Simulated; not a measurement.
# C2Ta2Tl4, a composed functional: a self-consistent calculation at fixed positions

Program: an electronic-structure code (development build), plane waves with its own PAW datasets. The cell is a known structure type with other elements put in, then strained and with its atoms displaced. It was generated, and needn't be a real material.

## Input

Lengths are in Å, energies in eV and positions fractional. Keys for the starting density, mixing and convergence are left out.

```yaml
crystal:
  lattice:
    - [4.135668, -0.073388, 0.006687]
    - [2.15636, -4.9562, -0.005532]
    - [-0.012154, -0.013373, -7.624328]
  atoms:
    - { symbol: C, position: [0.309315, 0.455508, 0.729791] }
    - { symbol: C, position: [0.70426, 0.464004, 0.182364] }
    - { symbol: Ta, position: [0.635669, 0.801681, 0.758998] }
    - { symbol: Ta, position: [0.438076, 0.16699, 0.218549] }
    - { symbol: Tl, position: [0.098283, 0.717959, 0.417517] }
    - { symbol: Tl, position: [0.827753, 0.294303, 0.935041] }
    - { symbol: Tl, position: [0.909744, 0.267401, 0.557087] }
    - { symbol: Tl, position: [0.129941, 0.755934, 0.054963] }
kpoints:
  mp_grid: { grid: [3, 2, 2], shift: [0, 0, 0] }
magnetization:
  spin_polarized: false
scf:
  occupations: { method: fermi_dirac }
hamiltonian:
  pseudopotentials: { kind: paw }
  xc:
    exchange: hjs_pbesol
    correlation: pbesol
    exx: { coeff: 0.198, omega: 0.254 }
basis:
  ecutwfc: 420
```

## Result

The hybrid ran on the mesh above. Its free energy and density were then corrected to a 5×4×3 mesh, by adding the change that a PBEsol run showed between the two meshes.

- Free energy: -65460.4504 eV per cell, -8182.5563 eV per atom (its zero depends on the PAW datasets)
- Valence electrons: 86
- k-points at the start of the run: 8
- Spin: not polarised

Electrons near each atom are the smooth valence density's integral over a sphere (radii in Å: C 1.06, Ta 1.40, Tl 1.40). The spheres may overlap, only waves up to 11 Å⁻¹ are summed, and the values aren't ionic charges.

| Atom | Electrons |
|---|---|
| C 1 | 3.27 |
| C 2 | 3.54 |
| Ta 3 | 10.80 |
| Ta 4 | 10.88 |
| Tl 5 | 11.38 |
| Tl 6 | 11.68 |
| Tl 7 | 11.37 |
| Tl 8 | 11.51 |

Long-wave Fourier components of the smooth valence density, as its integral over the cell times exp(-iG·r), in electrons:

| h k l | d, Å | Re | Im |
|---|---|---|---|
| 0 0 1 | 7.624 | 4.57 | -0.52 |
| 0 1 0 | 4.917 | -3.92 | -0.59 |
| 0 1 1 | 4.139 | -0.62 | -2.10 |
| 0 1 -1 | 4.125 | 2.07 | 2.28 |
| 1 1 0 | 3.860 | 7.55 | 2.11 |
| 0 0 2 | 3.812 | 3.07 | -2.51 |
| 1 0 0 | 3.763 | 9.26 | 4.21 |
| 1 1 -1 | 3.446 | -9.05 | 1.88 |
| 1 1 1 | 3.442 | 16.4 | -2.51 |
| 1 0 -1 | 3.380 | 6.75 | 1.65 |
| 1 0 1 | 3.369 | -16.9 | 2.51 |
| 0 1 2 | 3.018 | -8.11 | -1.91 |
| 0 1 -2 | 3.007 | 0.98 | 0.15 |
| 1 1 -2 | 2.715 | 20.2 | -3.87 |

This state isn't known to be the ground state.
